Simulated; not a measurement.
# Se2LuRb2TbS2, a composed functional: a self-consistent calculation at fixed positions

Program: an electronic-structure code (development build), plane waves with its own PAW datasets. The cell is a stack of two films. It was generated, and needn't be a real material.

## Input

Lengths are in Å, energies in eV and positions fractional. Keys for the starting density, mixing and convergence are left out.

```yaml
crystal:
  lattice:
    - [8.566822, 0.009233, 0.016006]
    - [-0.004402, -4.097514, -0.018567]
    - [0.013369, 0.032538, 7.143075]
  atoms:
    - { symbol: Se, position: [0.634756, 0.48678, 0.189585] }
    - { symbol: Se, position: [0.202561, 0.534321, 0.302228] }
    - { symbol: Lu, position: [0.396209, 0.929029, 0.202839] }
    - { symbol: Rb, position: [0.890373, 0.993936, 0.283728] }
    - { symbol: Tb, position: [0.138091, 0.839056, 0.655178] }
    - { symbol: S, position: [0.297846, 0.306825, 0.876507] }
    - { symbol: S, position: [0.881686, 0.835245, 0.857363] }
    - { symbol: Rb, position: [0.640774, 0.372514, 0.606997] }
kpoints:
  mp_grid: { grid: [2, 5, 3], shift: [0.5, 0.0, 0.5] }
magnetization:
  spin_polarized: true
scf:
  occupations: { method: cold, width: 0.1637 }
hamiltonian:
  pseudopotentials: { kind: paw }
  xc: { exchange: { pbe: 0.52, rpw86: 0.48 }, correlation: pbe }
basis:
  ecutwfc: 420
```

## Result

- Free energy: -44107.7023 eV per cell, -5513.4628 eV per atom (its zero depends on the PAW datasets)
- Energy extrapolated to zero smearing: -44107.7102 eV per cell
- Valence electrons: 106
- k-points at the start of the run: 15
- Spin: collinear
- Total spin moment of the cell: about 6.0 μB

Electrons near each atom are the smooth valence density's integral over a sphere (radii in Å: Se 1.40, Lu 1.40, Rb 1.40, Tb 1.40, S 1.32). The spheres may overlap, only waves up to 11 Å⁻¹ are summed, and the values aren't ionic charges. The spin moments are the program's own, from other spheres that don't overlap.

| Atom | Electrons | Spin moment, μB |
|---|---|---|
| Se 1 | 15.09 | 0.01 |
| Se 2 | 15.23 | 0.00 |
| Lu 3 | 22.86 | 0.00 |
| Rb 4 | 7.53 | 0.00 |
| Tb 5 | 16.69 | 5.76 |
| S 6 | 5.24 | -0.01 |
| S 7 | 5.21 | 0.10 |
| Rb 8 | 7.49 | 0.00 |

Long-wave Fourier components of the smooth valence density, as its integral over the cell times exp(-iG·r), in electrons:

| h k l | d, Å | Re | Im |
|---|---|---|---|
| 1 0 0 | 8.567 | -9.40 | -20.9 |
| 0 0 1 | 7.143 | -2.21 | -30.6 |
| 1 0 1 | 5.496 | -16.0 | 28.8 |
| 1 0 -1 | 5.476 | -8.02 | -18.8 |
| 2 0 0 | 4.283 | -12.6 | -8.63 |
| 0 1 0 | 4.097 | 1.98 | 17.9 |
| 1 -1 0 | 3.699 | -10.6 | -18.6 |
| 1 1 0 | 3.693 | 18.0 | -2.39 |
| 2 0 1 | 3.679 | 18.4 | 17.9 |
| 2 0 -1 | 3.667 | -9.85 | 15.8 |
| 0 0 2 | 3.571 | -43.3 | -19.2 |
| 0 1 -1 | 3.568 | -0.21 | -8.27 |
| 0 1 1 | 3.540 | 5.12 | 2.71 |
| 1 0 2 | 3.301 | 8.60 | 26.3 |

This state isn't known to be the ground state. An open f shell has many self-consistent states, and a run often ends in a higher one.
